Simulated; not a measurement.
# Au2Si2Ce, PBE: a self-consistent calculation at fixed positions

Program: an electronic-structure code (development build), plane waves with its own PAW datasets. The cell matches entry 1510381 of the Crystallography Open Database, at 1.008 times its volume per atom.

## Input

Lengths are in Å, energies in eV and positions fractional. Keys for the starting density, mixing and convergence are left out.

```yaml
crystal:
  lattice:
    - [0.0, 4.338265, 0.0]
    - [4.338265, 0.0, 0.0]
    - [2.169132, 2.169132, -5.134516]
  atoms:
    - { symbol: Au, position: [0.75, 0.25, 0.5] }
    - { symbol: Au, position: [0.25, 0.75, 0.5] }
    - { symbol: Si, position: [0.39, 0.39, 0.22] }
    - { symbol: Si, position: [0.61, 0.61, 0.78] }
    - { symbol: Ce, position: [0.0, 0.0, 0.0] }
kpoints:
  mp_grid: { grid: [5, 5, 4], shift: [0.0, 0.0, 0.5] }
magnetization:
  spin_polarized: false
scf:
  occupations: { method: fermi_dirac }
  lower_state_search: "off"
hamiltonian:
  pseudopotentials: { kind: paw }
  xc: pbe
basis:
  ecutwfc: 420
```

## Result

- Free energy: -34148.8983 eV per cell, -6829.7797 eV per atom (its zero depends on the PAW datasets)
- Energy extrapolated to zero smearing: -34148.7841 eV per cell
- Valence electrons: 58
- k-points at the start of the run: 30
- Spin: not polarised

Electrons near each atom are the smooth valence density's integral over a sphere (radii in Å: Au 1.40, Si 1.40, Ce 1.40). The spheres may overlap, only waves up to 11 Å⁻¹ are summed, and the values aren't ionic charges.

| Atom | Electrons |
|---|---|
| Au 1 | 17.98 |
| Au 2 | 17.98 |
| Si 3 | 3.56 |
| Si 4 | 3.56 |
| Ce 5 | 9.28 |

Long-wave Fourier components of the smooth valence density, as its integral over the cell times exp(-iG·r), in electrons:

| h k l | d, Å | Re | Im |
|---|---|---|---|
| 0 0 1 | 5.135 | -22.5 | 0.00 |
| 0 1 0 | 3.996 | 3.68 | 0.00 |
| 0 1 1 | 3.996 | 3.68 | 0.00 |
| 1 0 0 | 3.996 | 3.68 | 0.00 |
| 1 0 1 | 3.996 | 3.68 | 0.00 |
| 1 1 1 | 3.068 | -17.0 | 0.00 |
| 1 -1 0 | 3.068 | -17.0 | 0.00 |
| 0 1 2 | 2.687 | 4.31 | 0.00 |
| 0 1 -1 | 2.687 | 4.31 | 0.00 |
| 1 0 2 | 2.687 | 4.31 | 0.00 |
| 1 0 -1 | 2.687 | 4.31 | 0.00 |
| 1 1 2 | 2.633 | 24.4 | 0.00 |
| 1 1 0 | 2.633 | 24.4 | 0.00 |
| 1 -1 1 | 2.633 | 24.4 | 0.00 |

This state isn't known to be the ground state.
